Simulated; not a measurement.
# I2O4Sr2Bi2, PBE: a self-consistent calculation at fixed positions

Program: an electronic-structure code (development build), plane waves with its own PAW datasets. The cell is a slab in vacuum. It was generated, and needn't be a real material.

## Input

Lengths are in Å, energies in eV and positions fractional. Keys for the starting density, mixing and convergence are left out.

```yaml
crystal:
  lattice:
    - [5.703127, 0.0, 0.0]
    - [-0.011586, 7.41164, 0.0]
    - [0.0, 0.0, 20.97202027]
  atoms:
    - { symbol: I, position: [0.240543, 0.61345, 0.43902729] }
    - { symbol: I, position: [0.712617, 0.72941, 0.5677838] }
    - { symbol: O, position: [0.005601, 0.214612, 0.56766474] }
    - { symbol: O, position: [0.495404, 0.0811, 0.43052907] }
    - { symbol: O, position: [0.958072, 0.085368, 0.44504039] }
    - { symbol: O, position: [0.483555, 0.273029, 0.57344877] }
    - { symbol: Sr, position: [0.206588, 0.528836, 0.59469808] }
    - { symbol: Sr, position: [0.749648, 0.831443, 0.40530192] }
    - { symbol: Bi, position: [0.273886, 0.046647, 0.52730989] }
    - { symbol: Bi, position: [0.713869, 0.292705, 0.48600183] }
kpoints:
  mp_grid: { grid: [3, 3, 1], shift: [0.0, 0.5, 0.0] }
magnetization:
  spin_polarized: false
scf:
  occupations: { method: fermi_dirac }
  lower_state_search: "off"
hamiltonian:
  pseudopotentials: { kind: paw }
  xc: pbe
efield:
  axis: 3
  dipole_correction: true
basis:
  ecutwfc: 420
```

## Result

- Free energy: -49180.3221 eV per cell, -4918.0322 eV per atom (its zero depends on the PAW datasets)
- Energy extrapolated to zero smearing: -49180.3220 eV per cell
- Valence electrons: 108
- k-points at the start of the run: 5
- Spin: not polarised

Electrons near each atom are the smooth valence density's integral over a sphere (radii in Å: I 1.40, O 0.95, Sr 1.40, Bi 1.40). The spheres may overlap, only waves up to 11 Å⁻¹ are summed, and the values aren't ionic charges.

| Atom | Electrons |
|---|---|
| I 1 | 15.15 |
| I 2 | 15.16 |
| O 3 | 5.55 |
| O 4 | 5.53 |
| O 5 | 5.55 |
| O 6 | 5.56 |
| Sr 7 | 8.00 |
| Sr 8 | 8.07 |
| Bi 9 | 12.70 |
| Bi 10 | 12.68 |

Long-wave Fourier components of the smooth valence density, as its integral over the cell times exp(-iG·r), in electrons:

| h k l | d, Å | Re | Im |
|---|---|---|---|
| 0 0 1 | 20.972 | -98.3 | 2.46 |
| 0 0 2 | 10.486 | 72.3 | -4.05 |
| 0 1 0 | 7.412 | 2.07 | 0.09 |
| 0 0 3 | 6.991 | -38.2 | 4.24 |
| 0 1 1 | 6.988 | 0.07 | -2.67 |
| 0 1 -1 | 6.988 | -5.61 | 6.16 |
| 0 1 2 | 6.052 | 0.00 | 0.02 |
| 0 1 -2 | 6.052 | 8.95 | -12.9 |
| 1 0 0 | 5.703 | -5.15 | 0.29 |
| 1 0 1 | 5.503 | 5.29 | -0.47 |
| 1 0 -1 | 5.503 | 4.40 | 0.15 |
| 0 0 4 | 5.243 | 5.59 | -3.07 |
| 0 1 3 | 5.085 | -2.02 | 6.98 |
| 0 1 -3 | 5.085 | -10.5 | 16.7 |

This state isn't known to be the ground state.
